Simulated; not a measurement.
# Mo3Ag3Er3, a composed functional: a self-consistent calculation at fixed positions

Program: an electronic-structure code (development build), plane waves with its own PAW datasets. The cell is a known structure type with other elements put in, at an estimated volume. It was generated, and needn't be a real material.

## Input

Lengths are in Å, energies in eV and positions fractional. Keys for the starting density, mixing and convergence are left out.

```yaml
crystal:
  lattice:
    - [3.44101, 5.960005, 0.0]
    - [-3.44101, 5.960005, 0.0]
    - [0.0, 0.0, 4.063972]
  atoms:
    - { symbol: Mo, position: [0.0, 0.0, 0.0] }
    - { symbol: Ag, position: [0.24925, 0.75075, 0.5] }
    - { symbol: Ag, position: [0.75075, 0.0, 0.5] }
    - { symbol: Ag, position: [0.0, 0.24925, 0.5] }
    - { symbol: Er, position: [0.58268, 0.41732, 0.0] }
    - { symbol: Er, position: [0.41732, 0.0, 0.0] }
    - { symbol: Er, position: [0.0, 0.58268, 0.0] }
    - { symbol: Mo, position: [0.3333, 0.3334, 0.5] }
    - { symbol: Mo, position: [0.6667, 0.6666, 0.5] }
kpoints:
  mp_grid: { grid: [3, 3, 5], shift: [0.0, 0.0, 0.5] }
magnetization:
  spin_polarized: false
scf:
  occupations: { method: fermi_dirac }
  lower_state_search: standard
hamiltonian:
  pseudopotentials: { kind: paw }
  xc: { exchange: r2scan, correlation: pbe }
basis:
  ecutwfc: 500
```

## Result

- Free energy: -73988.3008 eV per cell, -8220.9223 eV per atom (its zero depends on the PAW datasets)
- Energy extrapolated to zero smearing: -73987.7411 eV per cell
- Valence electrons: 165
- k-points at the start of the run: 23 (the crystal's symmetry wasn't imposed)
- Spin: not polarised

Electrons near each atom are the smooth valence density's integral over a sphere (radii in Å: Mo 1.40, Ag 1.40, Er 1.40). The spheres may overlap, only waves up to 11 Å⁻¹ are summed, and the values aren't ionic charges.

| Atom | Electrons |
|---|---|
| Mo 1 | 12.78 |
| Ag 2 | 18.45 |
| Ag 3 | 18.45 |
| Ag 4 | 18.45 |
| Er 5 | 20.20 |
| Er 6 | 20.20 |
| Er 7 | 20.20 |
| Mo 8 | 12.81 |
| Mo 9 | 12.81 |

Long-wave Fourier components of the smooth valence density, as its integral over the cell times exp(-iG·r), in electrons:

| h k l | d, Å | Re | Im |
|---|---|---|---|
| 1 1 0 | 5.960 | 2.79 | 0.00 |
| 1 0 0 | 5.960 | 2.79 | 0.00 |
| 0 1 0 | 5.960 | 2.78 | 0.00 |
| 0 0 1 | 4.064 | -3.62 | 0.00 |
| 2 1 0 | 3.441 | -6.57 | 1.76 |
| 1 2 0 | 3.441 | -6.56 | -1.76 |
| 1 -1 0 | 3.441 | -6.56 | -1.76 |
| 1 1 1 | 3.358 | -7.94 | 0.00 |
| 1 1 -1 | 3.358 | -7.94 | 0.00 |
| 0 1 1 | 3.358 | -7.93 | 0.00 |
| 0 1 -1 | 3.358 | -7.93 | 0.00 |
| 1 0 1 | 3.358 | -7.94 | 0.00 |
| 1 0 -1 | 3.358 | -7.94 | 0.00 |
| 2 2 0 | 2.980 | 16.5 | 0.00 |

This state isn't known to be the ground state.
